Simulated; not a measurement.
# Th4Te4O4, r2SCAN: a self-consistent calculation at fixed positions

Program: an electronic-structure code (development build), plane waves with its own PAW datasets. The cell is disordered. It was generated, and needn't be a real material.

## Input

Lengths are in Å, energies in eV and positions fractional. Keys for the starting density, mixing and convergence are left out.

```yaml
crystal:
  lattice:
    - [6.956219, -1.042894, -0.373656]
    - [0.162428, 5.47655, 1.322057]
    - [0.976567, -1.318429, 6.469208]
  atoms:
    - { symbol: Th, position: [0.109897, 0.129041, 0.377547] }
    - { symbol: Th, position: [0.808823, 0.690743, 0.164768] }
    - { symbol: Th, position: [0.602446, 0.145883, 0.420266] }
    - { symbol: Th, position: [0.417619, 0.280729, 0.924296] }
    - { symbol: Te, position: [0.388565, 0.769763, 0.123302] }
    - { symbol: Te, position: [0.809155, 0.504637, 0.688116] }
    - { symbol: Te, position: [0.195674, 0.593423, 0.639048] }
    - { symbol: Te, position: [0.003883, 0.085353, 0.842527] }
    - { symbol: O, position: [0.147471, 0.771339, 0.932625] }
    - { symbol: O, position: [0.816834, 0.900986, 0.630663] }
    - { symbol: O, position: [0.062978, 0.409743, 0.021084] }
    - { symbol: O, position: [0.518219, 0.649166, 0.628155] }
kpoints:
  mp_grid: { grid: [3, 3, 3], shift: [0.0, 0.0, 0.0] }
magnetization:
  spin_polarized: false
scf:
  occupations: { method: fermi_dirac }
  lower_state_search: "off"
hamiltonian:
  pseudopotentials: { kind: paw }
  xc: r2scan
basis:
  ecutwfc: 500
```

## Result

- Free energy: -83227.6934 eV per cell, -6935.6411 eV per atom (its zero depends on the PAW datasets)
- Energy extrapolated to zero smearing: -83227.5627 eV per cell
- Valence electrons: 136
- k-points at the start of the run: 14
- Spin: not polarised

Electrons near each atom are the smooth valence density's integral over a sphere (radii in Å: Th 1.40, Te 1.40, O 0.95). The spheres may overlap, only waves up to 11 Å⁻¹ are summed, and the values aren't ionic charges.

| Atom | Electrons |
|---|---|
| Th 1 | 8.55 |
| Th 2 | 8.53 |
| Th 3 | 8.55 |
| Th 4 | 8.58 |
| Te 5 | 14.31 |
| Te 6 | 14.29 |
| Te 7 | 14.21 |
| Te 8 | 14.24 |
| O 9 | 5.65 |
| O 10 | 5.62 |
| O 11 | 5.59 |
| O 12 | 5.55 |

Long-wave Fourier components of the smooth valence density, as its integral over the cell times exp(-iG·r), in electrons:

| h k l | d, Å | Re | Im |
|---|---|---|---|
| 1 0 0 | 6.928 | 13.4 | -6.77 |
| 0 0 1 | 6.613 | 4.59 | 20.9 |
| 0 1 0 | 5.581 | -7.90 | 11.3 |
| 1 0 1 | 5.124 | -1.01 | 4.24 |
| 1 -1 0 | 4.662 | -0.94 | 6.40 |
| 1 0 -1 | 4.503 | 5.98 | -29.0 |
| 0 1 1 | 4.388 | 6.75 | -10.1 |
| 0 1 -1 | 4.152 | 1.58 | 15.8 |
| 1 1 0 | 4.087 | 7.73 | -7.41 |
| 1 -1 1 | 3.883 | 2.89 | 4.74 |
| 1 -1 -1 | 3.741 | -0.05 | -5.10 |
| 1 1 1 | 3.674 | -2.53 | 0.54 |
| 2 0 0 | 3.464 | 1.07 | 2.95 |
| 1 1 -1 | 3.308 | 7.60 | -15.5 |

This state isn't known to be the ground state.
